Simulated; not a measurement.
# Rh2Ce2Si2, a composed functional: a self-consistent calculation at fixed positions

Program: an electronic-structure code (development build), plane waves with its own PAW datasets. The cell is a known structure type with other elements put in, at an estimated volume. It was generated, and needn't be a real material.

## Input

Lengths are in Å, energies in eV and positions fractional. Keys for the starting density, mixing and convergence are left out.

```yaml
crystal:
  lattice:
    - [4.192618, 0.0, 0.0]
    - [0.0, 4.192618, 0.0]
    - [0.0, 0.0, 6.886802]
  atoms:
    - { symbol: Rh, position: [0.75, 0.25, 0.0] }
    - { symbol: Rh, position: [0.25, 0.75, 0.0] }
    - { symbol: Ce, position: [0.25, 0.25, 0.676] }
    - { symbol: Ce, position: [0.75, 0.75, 0.324] }
    - { symbol: Si, position: [0.25, 0.25, 0.173] }
    - { symbol: Si, position: [0.75, 0.75, 0.827] }
kpoints:
  mp_grid: { grid: [4, 4, 3], shift: [0.5, 0.5, 0.5] }
magnetization:
  spin_polarized: false
scf:
  occupations: { method: fermi_dirac, width: 0.1062 }
  lower_state_search: standard
hamiltonian:
  pseudopotentials: { kind: paw }
  xc: { exchange: r2scan, correlation: pbe }
basis:
  ecutwfc: 500
```

## Result

- Free energy: -27290.5645 eV per cell, -4548.4274 eV per atom (its zero depends on the PAW datasets)
- Energy extrapolated to zero smearing: -27290.3124 eV per cell
- Valence electrons: 66
- k-points at the start of the run: 6
- Spin: not polarised

Electrons near each atom are the smooth valence density's integral over a sphere (radii in Å: Rh 1.40, Ce 1.40, Si 1.40). The spheres may overlap, only waves up to 11 Å⁻¹ are summed, and the values aren't ionic charges.

| Atom | Electrons |
|---|---|
| Rh 1 | 16.63 |
| Rh 2 | 16.63 |
| Ce 3 | 9.33 |
| Ce 4 | 9.33 |
| Si 5 | 3.78 |
| Si 6 | 3.78 |

Long-wave Fourier components of the smooth valence density, as its integral over the cell times exp(-iG·r), in electrons:

| h k l | d, Å | Re | Im |
|---|---|---|---|
| 0 0 1 | 6.887 | 25.2 | 0.00 |
| 0 1 1 | 3.581 | 7.56 | 0.00 |
| 0 1 -1 | 3.581 | -7.56 | 0.00 |
| 1 0 1 | 3.581 | 7.56 | 0.00 |
| 1 0 -1 | 3.581 | -7.56 | 0.00 |
| 0 0 2 | 3.443 | 15.0 | 0.00 |
| 1 1 0 | 2.965 | 10.4 | 0.00 |
| 1 -1 0 | 2.965 | -10.4 | 0.00 |
| 1 1 1 | 2.723 | 22.4 | 0.00 |
| 1 1 -1 | 2.723 | 22.4 | 0.00 |
| 1 -1 1 | 2.723 | -22.4 | 0.00 |
| 1 -1 -1 | 2.723 | -22.4 | 0.00 |
| 0 1 2 | 2.661 | -6.78 | 0.00 |
| 0 1 -2 | 2.661 | 6.78 | 0.00 |

This state isn't known to be the ground state.
